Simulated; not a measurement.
# S2La2, r2SCAN: a self-consistent calculation at fixed positions

Program: an electronic-structure code (development build), plane waves with its own PAW datasets. The cell is a slab in vacuum. It was generated, and needn't be a real material.

## Input

Lengths are in Å, energies in eV and positions fractional. Keys for the starting density, mixing and convergence are left out.

```yaml
crystal:
  lattice:
    - [4.127873, 0.0, 0.0]
    - [2.064809, 3.572683, 0.0]
    - [0.0, 0.0, 16.561015]
  atoms:
    - { symbol: S, position: [0.571557, 0.60376, 0.043792] }
    - { symbol: S, position: [0.925008, 0.900426, 0.257942] }
    - { symbol: La, position: [0.277127, 0.214985, 0.16259] }
    - { symbol: La, position: [0.612581, 0.554544, 0.361956] }
kpoints:
  mp_grid: { grid: [5, 5, 1], shift: [0.0, 0.0, 0.0] }
magnetization:
  spin_polarized: false
scf:
  occupations: { method: fermi_dirac }
  lower_state_search: "off"
hamiltonian:
  pseudopotentials: { kind: paw }
  xc: r2scan
basis:
  ecutwfc: 500
```

## Result

- Free energy: -14346.7589 eV per cell, -3586.6897 eV per atom (its zero depends on the PAW datasets)
- Energy extrapolated to zero smearing: -14346.6803 eV per cell
- Valence electrons: 34
- k-points at the start of the run: 13
- Spin: not polarised

Electrons near each atom are the smooth valence density's integral over a sphere (radii in Å: S 1.32, La 1.40). The spheres may overlap, only waves up to 11 Å⁻¹ are summed, and the values aren't ionic charges.

| Atom | Electrons |
|---|---|
| S 1 | 5.11 |
| S 2 | 5.51 |
| La 3 | 8.16 |
| La 4 | 8.17 |

Long-wave Fourier components of the smooth valence density, as its integral over the cell times exp(-iG·r), in electrons:

| h k l | d, Å | Re | Im |
|---|---|---|---|
| 0 0 1 | 16.561 | 4.19 | -24.4 |
| 0 0 2 | 8.280 | -6.51 | -1.34 |
| 0 0 3 | 5.520 | 3.12 | -3.35 |
| 0 0 4 | 4.140 | -3.86 | -1.53 |
| 1 1 0 | 3.575 | 0.43 | -4.61 |
| 1 0 0 | 3.574 | -4.72 | 1.19 |
| 0 1 0 | 3.573 | -3.51 | 0.72 |
| 1 1 1 | 3.494 | -4.11 | 0.09 |
| 1 1 -1 | 3.494 | -1.40 | -0.88 |
| 1 0 1 | 3.494 | -0.97 | -1.77 |
| 1 0 -1 | 3.494 | -1.21 | -4.72 |
| 0 1 1 | 3.492 | 0.47 | -1.08 |
| 0 1 -1 | 3.492 | 1.28 | -2.36 |
| 0 0 5 | 3.312 | 3.26 | 2.77 |

This state isn't known to be the ground state.
